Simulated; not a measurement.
# TeO2Dy2, PBEsol with spin-orbit coupling: a self-consistent calculation at fixed positions

Program: an electronic-structure code (development build), plane waves with its own PAW datasets. The cell is strained, with displaced atoms. It was generated, and needn't be a real material.

## Input

Lengths are in Å, energies in eV and positions fractional. Keys for the starting density, mixing and convergence are left out.

```yaml
crystal:
  lattice:
    - [-0.035839, 4.00154, 0.031138]
    - [4.019017, -0.035839, -0.046887]
    - [2.065701, 1.933632, -6.317885]
  atoms:
    - { symbol: Te, position: [0.977184, 0.018195, 0.960202] }
    - { symbol: O, position: [0.310772, 0.792665, 0.492474] }
    - { symbol: O, position: [0.720674, 0.266286, 0.512226] }
    - { symbol: Dy, position: [0.30727, 0.388897, 0.343794], spin: 5, spin_axis: [0.2984, 0.27932, -0.91265] }
    - { symbol: Dy, position: [0.634085, 0.638735, 0.69863], spin: 5, spin_axis: [0.2984, 0.27932, -0.91265] }
kpoints:
  mp_grid: { grid: [5, 5, 3], shift: [0.0, 0.0, 0.0] }
magnetization:
  noncollinear: true
  spin_orbit: true
scf:
  occupations: { method: fermi_dirac }
hamiltonian:
  pseudopotentials: { kind: paw_fr }
  xc: pbesol
basis:
  ecutwfc: 420
```

## Result

- Free energy: -29050.8808 eV per cell, -5810.1762 eV per atom (its zero depends on the PAW datasets)
- Energy extrapolated to zero smearing: -29050.6992 eV per cell
- Valence electrons: 68
- k-points at the start of the run: 75
- Spin: spinor wavefunctions
- Total spin moment of the cell: about (5.3, 6.4, -5.0) μB

Electrons near each atom are the smooth valence density's integral over a sphere (radii in Å: Te 1.40, O 0.95, Dy 1.40). The spheres may overlap, only waves up to 11 Å⁻¹ are summed, and the values aren't ionic charges. The spin moments are the program's own, under a smooth weight round each atom that overlaps its neighbours', so an atom can show some of a neighbour's spin and they needn't add up to the total.

| Atom | Electrons | Spin moment (x, y, z), μB |
|---|---|---|
| Te 1 | 14.18 | 0.03, 0.03, -0.03 |
| O 2 | 5.70 | 0.12, 0.15, -0.11 |
| O 3 | 5.68 | 0.10, 0.12, -0.09 |
| Dy 4 | 17.86 | 2.65, 3.15, -2.01 |
| Dy 5 | 17.85 | 2.37, 2.90, -2.65 |

Long-wave Fourier components of the smooth valence density, as its integral over the cell times exp(-iG·r), in electrons:

| h k l | d, Å | Re | Im |
|---|---|---|---|
| 0 0 1 | 6.308 | -13.1 | 5.71 |
| 0 1 1 | 3.854 | 1.95 | 3.63 |
| 1 0 0 | 3.830 | -6.39 | -0.81 |
| 0 1 0 | 3.803 | -8.33 | 0.35 |
| 1 0 1 | 3.797 | -2.91 | 3.28 |
| 0 0 2 | 3.154 | 2.55 | 8.69 |
| 0 1 2 | 2.939 | 31.2 | -4.97 |
| 1 0 -1 | 2.921 | 35.5 | 6.45 |
| 1 0 2 | 2.877 | 30.0 | 3.59 |
| 0 1 -1 | 2.872 | 30.2 | -1.91 |
| 1 -1 0 | 2.860 | 22.7 | 7.85 |
| 1 1 1 | 2.810 | 23.9 | 4.04 |
| 1 -1 -1 | 2.632 | 2.72 | -4.89 |
| 1 -1 1 | 2.579 | 10.4 | 3.83 |

This state isn't known to be the ground state. An open f shell has many self-consistent states, and a run often ends in a higher one.
